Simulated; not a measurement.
# Cr2DySi2, PBE +U with spin-orbit coupling: a self-consistent calculation at fixed positions

Program: an electronic-structure code (development build), plane waves with its own PAW datasets. The cell is a known structure type with other elements put in, at an estimated volume. It was generated, and needn't be a real material.

## Input

Lengths are in Å, energies in eV and positions fractional. Keys for the starting density, mixing and convergence are left out.

```yaml
crystal:
  lattice:
    - [0.0, 3.882988, 0.0]
    - [3.882988, 0.0, 0.0]
    - [1.941494, 1.941494, -5.175995]
  atoms:
    - { symbol: Cr, position: [0.75, 0.25, 0.5], spin: 3, spin_axis: [0.33136, 0.33136, -0.8834] }
    - { symbol: Cr, position: [0.25, 0.75, 0.5], spin: 3, spin_axis: [0.33136, 0.33136, -0.8834] }
    - { symbol: Dy, position: [0.0, 0.0, 0.0], spin: 5, spin_axis: [0.33136, 0.33136, -0.8834] }
    - { symbol: Si, position: [0.375, 0.375, 0.25] }
    - { symbol: Si, position: [0.625, 0.625, 0.75] }
kpoints:
  mp_grid: { grid: [5, 5, 4], shift: [0.5, 0.5, 0.5] }
magnetization:
  noncollinear: true
  spin_orbit: true
scf:
  occupations: { method: fermi_dirac, width: 0.1466 }
hamiltonian:
  pseudopotentials: { kind: paw_fr }
  xc: pbe
  hubbard:
    sites:
      - { species: Cr, l: d, u_eff: 6.7 }
      - { species: Dy, l: f, u_eff: 7.0 }
    projectors: all-electron-ortho-atomic
basis:
  ecutwfc: 420
```

## Result

- Free energy: -18637.8614 eV per cell, -3727.5723 eV per atom (its zero depends on the PAW datasets)
- Energy extrapolated to zero smearing: -18637.8157 eV per cell
- Valence electrons: 56
- k-points at the start of the run: 100 (the crystal's symmetry wasn't imposed)
- Spin: spinor wavefunctions
- Total spin moment of the cell: about (-0.1, -0.1, -5.0) μB

Electrons near each atom are the smooth valence density's integral over a sphere (radii in Å: Cr 1.40, Dy 1.40, Si 1.40). The spheres may overlap, only waves up to 11 Å⁻¹ are summed, and the values aren't ionic charges. The spin moments are the program's own, under a smooth weight round each atom that overlaps its neighbours', so an atom can show some of a neighbour's spin and they needn't add up to the total.

| Atom | Electrons | Spin moment (x, y, z), μB |
|---|---|---|
| Cr 1 | 13.83 | 2.46, -2.46, -0.02 |
| Cr 2 | 13.83 | -2.46, 2.46, -0.02 |
| Dy 3 | 17.81 | -0.07, -0.07, -4.76 |
| Si 4 | 3.90 | 0.00, 0.00, 0.01 |
| Si 5 | 3.90 | 0.00, 0.00, 0.01 |

Eigenvalues of the Hubbard occupation matrices (spin and orbital together):

- Cr 1 3d: 0.06 0.07 0.07 0.08 0.11 0.90 0.90 0.91 0.95 0.95
- Cr 2 3d: 0.06 0.07 0.07 0.08 0.11 0.90 0.90 0.91 0.95 0.95
- Dy 3 4f: 0.00 0.00 0.00 0.00 0.01 1.00 1.00 1.00 1.00 1.00 1.00 1.00 1.00 1.00

Long-wave Fourier components of the smooth valence density, as its integral over the cell times exp(-iG·r), in electrons:

| h k l | d, Å | Re | Im |
|---|---|---|---|
| 0 0 1 | 5.176 | -7.47 | 0.00 |
| 0 1 0 | 3.636 | 11.7 | 0.00 |
| 0 1 1 | 3.636 | 11.7 | 0.00 |
| 1 0 0 | 3.636 | 11.7 | 0.00 |
| 1 0 1 | 3.636 | 11.7 | 0.00 |
| 1 1 1 | 2.746 | -4.51 | 0.00 |
| 1 -1 0 | 2.746 | -4.51 | 0.00 |
| 0 0 2 | 2.588 | 26.7 | 0.00 |
| 0 1 -1 | 2.579 | 12.0 | 0.00 |
| 1 0 -1 | 2.579 | 12.0 | 0.00 |
| 0 1 2 | 2.579 | 12.0 | 0.00 |
| 1 0 2 | 2.579 | 12.0 | 0.00 |
| 1 1 0 | 2.425 | 26.5 | 0.00 |
| 1 1 2 | 2.425 | 26.5 | 0.00 |

This state isn't known to be the ground state. An open f shell has many self-consistent states, and a run often ends in a higher one.
